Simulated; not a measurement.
# Mn7Sn16, r2SCAN: a self-consistent calculation at fixed positions

Program: an electronic-structure code (development build), plane waves with its own PAW datasets. The cell is a crystal's, with a point defect. It was generated, and needn't be a real material.

## Input

Lengths are in Å, energies in eV and positions fractional. Keys for the starting density, mixing and convergence are left out.

```yaml
crystal:
  lattice:
    - [-6.6408, 0.030757, 5.422426]
    - [6.70316, -6.64302, 5.461142]
    - [3.334085, 3.317277, 2.746818]
  atoms:
    - { symbol: Mn, position: [0.129682, 0.572982, 0.108301] }
    - { symbol: Mn, position: [0.122997, 0.052097, 0.127907] }
    - { symbol: Mn, position: [0.632365, 0.810473, 0.627438] }
    - { symbol: Mn, position: [0.623322, 0.313208, 0.638774] }
    - { symbol: Mn, position: [0.387032, 0.689293, 0.359882] }
    - { symbol: Mn, position: [0.87352, 0.934453, 0.876564] }
    - { symbol: Mn, position: [0.877666, 0.433537, 0.868401] }
    - { symbol: Sn, position: [0.418704, 0.462432, 0.261115] }
    - { symbol: Sn, position: [0.435726, 0.954422, 0.292706] }
    - { symbol: Sn, position: [0.918011, 0.210139, 0.726953] }
    - { symbol: Sn, position: [0.933672, 0.706599, 0.742292] }
    - { symbol: Sn, position: [0.328149, 0.754635, 0.831633] }
    - { symbol: Sn, position: [0.337431, 0.250654, 0.828457] }
    - { symbol: Sn, position: [0.824431, 0.995352, 0.315486] }
    - { symbol: Sn, position: [0.83685, 0.489746, 0.329774] }
    - { symbol: Sn, position: [0.090911, 0.303063, 0.272455] }
    - { symbol: Sn, position: [0.083085, 0.77821, 0.259258] }
    - { symbol: Sn, position: [0.586121, 0.043376, 0.765247] }
    - { symbol: Sn, position: [0.576552, 0.533207, 0.760287] }
    - { symbol: Sn, position: [0.175121, 0.494817, 0.656892] }
    - { symbol: Sn, position: [0.177331, 0.992375, 0.667268] }
    - { symbol: Sn, position: [0.668469, 0.739909, 0.169469] }
    - { symbol: Sn, position: [0.683878, 0.255297, 0.175183] }
kpoints:
  mp_grid: { grid: [2, 2, 4], shift: [0.0, 0.0, 0.0] }
magnetization:
  spin_polarized: false
scf:
  occupations: { method: methfessel_paxton, width: 0.0777 }
  lower_state_search: "off"
hamiltonian:
  pseudopotentials: { kind: paw }
  xc: r2scan
basis:
  ecutwfc: 500
```

## Result

- Free energy: -123936.0960 eV per cell, -5388.5259 eV per atom (its zero depends on the PAW datasets)
- Energy extrapolated to zero smearing: -123936.0970 eV per cell
- Valence electrons: 329
- k-points at the start of the run: 12
- Spin: not polarised

Electrons near each atom are the smooth valence density's integral over a sphere (radii in Å: Mn 1.40, Sn 1.40). The spheres may overlap, only waves up to 11 Å⁻¹ are summed, and the values aren't ionic charges.

| Atom | Electrons |
|---|---|
| Mn 1 | 14.56 |
| Mn 2 | 14.28 |
| Mn 3 | 14.48 |
| Mn 4 | 14.47 |
| Mn 5 | 14.53 |
| Mn 6 | 14.43 |
| Mn 7 | 14.48 |
| Sn 8 | 12.26 |
| Sn 9 | 12.24 |
| Sn 10 | 12.23 |
| Sn 11 | 12.27 |
| Sn 12 | 12.28 |
| Sn 13 | 12.18 |
| Sn 14 | 12.25 |
| Sn 15 | 12.28 |
| Sn 16 | 12.22 |
| Sn 17 | 12.27 |
| Sn 18 | 12.22 |
| Sn 19 | 12.24 |
| Sn 20 | 12.24 |
| Sn 21 | 12.21 |
| Sn 22 | 12.26 |
| Sn 23 | 12.25 |

Long-wave Fourier components of the smooth valence density, as its integral over the cell times exp(-iG·r), in electrons:

| h k l | d, Å | Re | Im |
|---|---|---|---|
| 0 1 0 | 10.448 | -8.45 | 15.2 |
| 1 0 0 | 8.403 | 8.73 | 10.5 |
| 1 -1 0 | 7.000 | -9.33 | 13.6 |
| 1 1 0 | 6.174 | 14.2 | -2.31 |
| 0 0 1 | 5.226 | 4.92 | 9.62 |
| 0 2 0 | 5.224 | 8.35 | 14.7 |
| 0 1 1 | 5.198 | 14.3 | -0.65 |
| 1 -1 -1 | 4.825 | -9.40 | -12.5 |
| 1 -2 0 | 4.715 | 42.3 | -1.48 |
| 1 0 -1 | 4.690 | 41.2 | 2.25 |
| 0 1 -1 | 4.283 | -8.85 | -8.58 |
| 0 2 1 | 4.236 | -0.94 | -17.0 |
| 1 0 1 | 4.222 | 3.27 | -9.05 |
| 1 2 0 | 4.202 | -4.78 | -10.8 |

This state isn't known to be the ground state.
